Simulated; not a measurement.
# Pr2Au2K2O6, a composed functional: a self-consistent calculation at fixed positions

Program: an electronic-structure code (development build), plane waves with its own PAW datasets. The cell is a known structure type with other elements put in, then strained and with its atoms displaced. It was generated, and needn't be a real material.

## Input

Lengths are in Å, energies in eV and positions fractional. Keys for the starting density, mixing and convergence are left out.

```yaml
crystal:
  lattice:
    - [0.06494, 4.103628, -0.060885]
    - [6.693682, -1.943006, 0.007918]
    - [1.983363, 0.141376, -7.246673]
  atoms:
    - { symbol: Pr, position: [0.650719, 0.290924, 0.92999] }
    - { symbol: Pr, position: [0.328987, 0.702996, 0.083564] }
    - { symbol: Au, position: [0.997503, 0.012403, 0.207794] }
    - { symbol: Au, position: [0.981082, 0.994941, 0.778158] }
    - { symbol: K, position: [0.348698, 0.704342, 0.561862] }
    - { symbol: K, position: [0.664002, 0.297444, 0.436739] }
    - { symbol: O, position: [0.832205, 0.666384, 0.868808] }
    - { symbol: O, position: [0.167561, 0.346184, 0.135603] }
    - { symbol: O, position: [0.490269, 0.994185, 0.805081] }
    - { symbol: O, position: [0.516415, 0.020378, 0.192679] }
    - { symbol: O, position: [0.143166, 0.308167, 0.727441] }
    - { symbol: O, position: [0.873165, 0.702276, 0.273763] }
kpoints:
  mp_grid: { grid: [5, 3, 3], shift: [0.5, 0.5, 0.5] }
magnetization:
  spin_polarized: false
scf:
  occupations: { method: fermi_dirac }
  lower_state_search: "off"
hamiltonian:
  pseudopotentials: { kind: paw }
  xc:
    exchange: { pbe: { weight: 1.0, kappa: 0.747, mu: 0.1343 } }
    correlation: pbesol
basis:
  ecutwfc: 420
```

## Result

- Free energy: -46167.4615 eV per cell, -3847.2885 eV per atom (its zero depends on the PAW datasets)
- Energy extrapolated to zero smearing: -46166.9806 eV per cell
- Valence electrons: 118
- k-points at the start of the run: 23
- Spin: not polarised

Electrons near each atom are the smooth valence density's integral over a sphere (radii in Å: Pr 1.40, Au 1.40, K 1.40, O 0.95). The spheres may overlap, only waves up to 11 Å⁻¹ are summed, and the values aren't ionic charges.

| Atom | Electrons |
|---|---|
| Pr 1 | 10.45 |
| Pr 2 | 10.45 |
| Au 3 | 18.21 |
| Au 4 | 18.15 |
| K 5 | 7.85 |
| K 6 | 7.86 |
| O 7 | 5.56 |
| O 8 | 5.58 |
| O 9 | 5.68 |
| O 10 | 5.71 |
| O 11 | 5.60 |
| O 12 | 5.63 |

Long-wave Fourier components of the smooth valence density, as its integral over the cell times exp(-iG·r), in electrons:

| h k l | d, Å | Re | Im |
|---|---|---|---|
| 0 0 1 | 7.238 | 22.4 | -0.61 |
| 0 1 0 | 6.480 | 25.1 | -1.03 |
| 0 1 1 | 5.631 | 10.9 | 0.09 |
| 0 1 -1 | 4.293 | 2.74 | -1.34 |
| 1 0 0 | 3.936 | 14.9 | 1.48 |
| 1 -1 0 | 3.884 | 9.50 | 2.17 |
| 1 0 1 | 3.628 | 2.61 | -0.40 |
| 0 0 2 | 3.619 | -25.9 | -2.78 |
| 0 1 2 | 3.594 | -25.5 | -1.43 |
| 1 -1 -1 | 3.498 | 4.13 | -1.60 |
| 1 -1 1 | 3.351 | 2.65 | 0.99 |
| 1 0 -1 | 3.309 | 5.09 | 0.59 |
| 0 2 1 | 3.304 | 1.58 | -0.21 |
| 0 2 0 | 3.240 | 2.88 | -1.51 |

This state isn't known to be the ground state.
